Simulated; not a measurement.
# SnH6K2F6, a composed functional: a self-consistent calculation at fixed positions

Program: an electronic-structure code (development build), plane waves with its own PAW datasets. The cell is a known structure type with other elements put in, then strained and with its atoms displaced. It was generated, and needn't be a real material.

## Input

Lengths are in Å, energies in eV and positions fractional. Keys for the starting density, mixing and convergence are left out.

```yaml
crystal:
  lattice:
    - [3.378758, 1.922916, 4.407573]
    - [-3.383111, 1.938778, 4.403894]
    - [0.01156, -3.907188, 4.425841]
  atoms:
    - { symbol: Sn, position: [0.998314, 0.000877, 0.014576] }
    - { symbol: H, position: [0.227123, 0.353171, 0.799982] }
    - { symbol: H, position: [0.803095, 0.245137, 0.350689] }
    - { symbol: H, position: [0.32544, 0.805751, 0.239797] }
    - { symbol: H, position: [0.769189, 0.635839, 0.191259] }
    - { symbol: H, position: [0.210327, 0.756455, 0.638708] }
    - { symbol: H, position: [0.640942, 0.197529, 0.756606] }
    - { symbol: K, position: [0.306637, 0.272596, 0.284609] }
    - { symbol: K, position: [0.722089, 0.716344, 0.687024] }
    - { symbol: F, position: [0.295046, 0.190194, 0.794221] }
    - { symbol: F, position: [0.793406, 0.289113, 0.205892] }
    - { symbol: F, position: [0.179624, 0.802941, 0.299019] }
    - { symbol: F, position: [0.695381, 0.842986, 0.197096] }
    - { symbol: F, position: [0.206937, 0.701412, 0.817301] }
    - { symbol: F, position: [0.849629, 0.188884, 0.713117] }
kpoints:
  mp_grid: { grid: [4, 4, 4], shift: [0.5, 0.0, 0.0] }
magnetization:
  spin_polarized: false
scf:
  occupations: { method: fermi_dirac }
  lower_state_search: "off"
hamiltonian:
  pseudopotentials: { kind: paw }
  xc: { exchange: { pbe: 0.61, b88: 0.39 }, correlation: lda }
basis:
  ecutwfc: 420
```

## Result

- Free energy: -14204.2900 eV per cell, -946.9527 eV per atom (its zero depends on the PAW datasets)
- Energy extrapolated to zero smearing: -14204.2266 eV per cell
- Valence electrons: 80
- k-points at the start of the run: 32
- Spin: not polarised

Electrons near each atom are the smooth valence density's integral over a sphere (radii in Å: Sn 1.40, H 0.66, K 1.40, F 0.96). The spheres may overlap, only waves up to 11 Å⁻¹ are summed, and the values aren't ionic charges.

| Atom | Electrons |
|---|---|
| Sn 1 | 12.68 |
| H 2 | 1.22 |
| H 3 | 1.61 |
| H 4 | 1.67 |
| H 5 | 0.71 |
| H 6 | 1.00 |
| H 7 | 0.72 |
| K 8 | 7.88 |
| K 9 | 7.88 |
| F 10 | 6.91 |
| F 11 | 6.99 |
| F 12 | 7.01 |
| F 13 | 6.81 |
| F 14 | 6.85 |
| F 15 | 6.81 |

Long-wave Fourier components of the smooth valence density, as its integral over the cell times exp(-iG·r), in electrons:

| h k l | d, Å | Re | Im |
|---|---|---|---|
| 0 0 1 | 5.355 | 11.6 | -1.46 |
| 0 1 0 | 5.352 | 15.3 | -0.82 |
| 1 0 0 | 5.338 | 13.4 | -0.16 |
| 1 1 1 | 4.412 | 10.5 | -0.20 |
| 1 0 1 | 4.398 | 11.1 | 0.22 |
| 0 1 1 | 4.384 | 9.93 | -2.80 |
| 1 1 0 | 4.363 | 10.1 | 1.08 |
| 1 -1 0 | 3.381 | 7.93 | 0.70 |
| 0 1 -1 | 3.380 | 8.31 | 1.33 |
| 1 0 -1 | 3.366 | 5.85 | -1.83 |
| 1 1 2 | 2.887 | 1.53 | 1.50 |
| 1 2 1 | 2.877 | 3.70 | 0.53 |
| 2 1 1 | 2.876 | 2.99 | 0.37 |
| 1 -1 1 | 2.865 | 4.19 | 2.21 |

This state isn't known to be the ground state.
